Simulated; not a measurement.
# Au2HoSb, a composed functional: a self-consistent calculation at fixed positions

Program: an electronic-structure code (development build), plane waves with its own PAW datasets. The cell is a known structure type with other elements put in, then strained and with its atoms displaced. It was generated, and needn't be a real material.

## Input

Lengths are in Å, energies in eV and positions fractional. Keys for the starting density, mixing and convergence are left out.

```yaml
crystal:
  lattice:
    - [0.025553, 3.607518, 3.517614]
    - [3.486754, 0.035034, 3.508133]
    - [3.472806, 3.584089, 0.048982]
  atoms:
    - { symbol: Au, position: [0.215962, 0.246738, 0.298129] }
    - { symbol: Au, position: [0.744878, 0.736606, 0.746113] }
    - { symbol: Ho, position: [0.505896, 0.560789, 0.475013] }
    - { symbol: Sb, position: [0.087628, 0.043698, 0.923252] }
kpoints:
  mp_grid: { grid: [5, 5, 5], shift: [0.0, 0.5, 0.0] }
magnetization:
  spin_polarized: false
scf:
  occupations: { method: fermi_dirac }
  lower_state_search: "off"
hamiltonian:
  pseudopotentials: { kind: paw }
  xc:
    exchange: { pbe: { weight: 1.0, kappa: 0.75, mu: 0.272 } }
    correlation: pbe
basis:
  ecutwfc: 420
```

## Result

- Free energy: -44365.5986 eV per cell, -11091.3996 eV per atom (its zero depends on the PAW datasets)
- Energy extrapolated to zero smearing: -44365.2513 eV per cell
- Valence electrons: 74
- k-points at the start of the run: 63
- Spin: not polarised

Electrons near each atom are the smooth valence density's integral over a sphere (radii in Å: Au 1.40, Ho 1.40, Sb 1.40). The spheres may overlap, only waves up to 11 Å⁻¹ are summed, and the values aren't ionic charges.

| Atom | Electrons |
|---|---|
| Au 1 | 17.99 |
| Au 2 | 17.95 |
| Ho 3 | 19.06 |
| Sb 4 | 13.20 |

Long-wave Fourier components of the smooth valence density, as its integral over the cell times exp(-iG·r), in electrons:

| h k l | d, Å | Re | Im |
|---|---|---|---|
| 1 1 1 | 4.095 | -2.25 | 0.62 |
| 1 0 0 | 4.055 | -4.19 | -4.78 |
| 0 1 0 | 4.042 | -5.31 | 3.01 |
| 0 0 1 | 4.020 | -10.8 | 3.17 |
| 1 0 1 | 3.578 | -1.67 | 1.57 |
| 1 1 0 | 3.488 | -5.55 | -18.0 |
| 0 1 1 | 3.467 | -1.54 | 0.93 |
| 2 1 1 | 2.518 | 35.4 | -6.22 |
| 1 1 2 | 2.494 | 37.7 | -2.15 |
| 1 -1 0 | 2.486 | 37.3 | 3.31 |
| 0 1 -1 | 2.477 | 34.2 | -7.44 |
| 1 2 1 | 2.473 | 34.3 | -9.58 |
| 1 0 -1 | 2.445 | 32.8 | -3.70 |
| 2 1 2 | 2.160 | -7.15 | -1.17 |

This state isn't known to be the ground state.
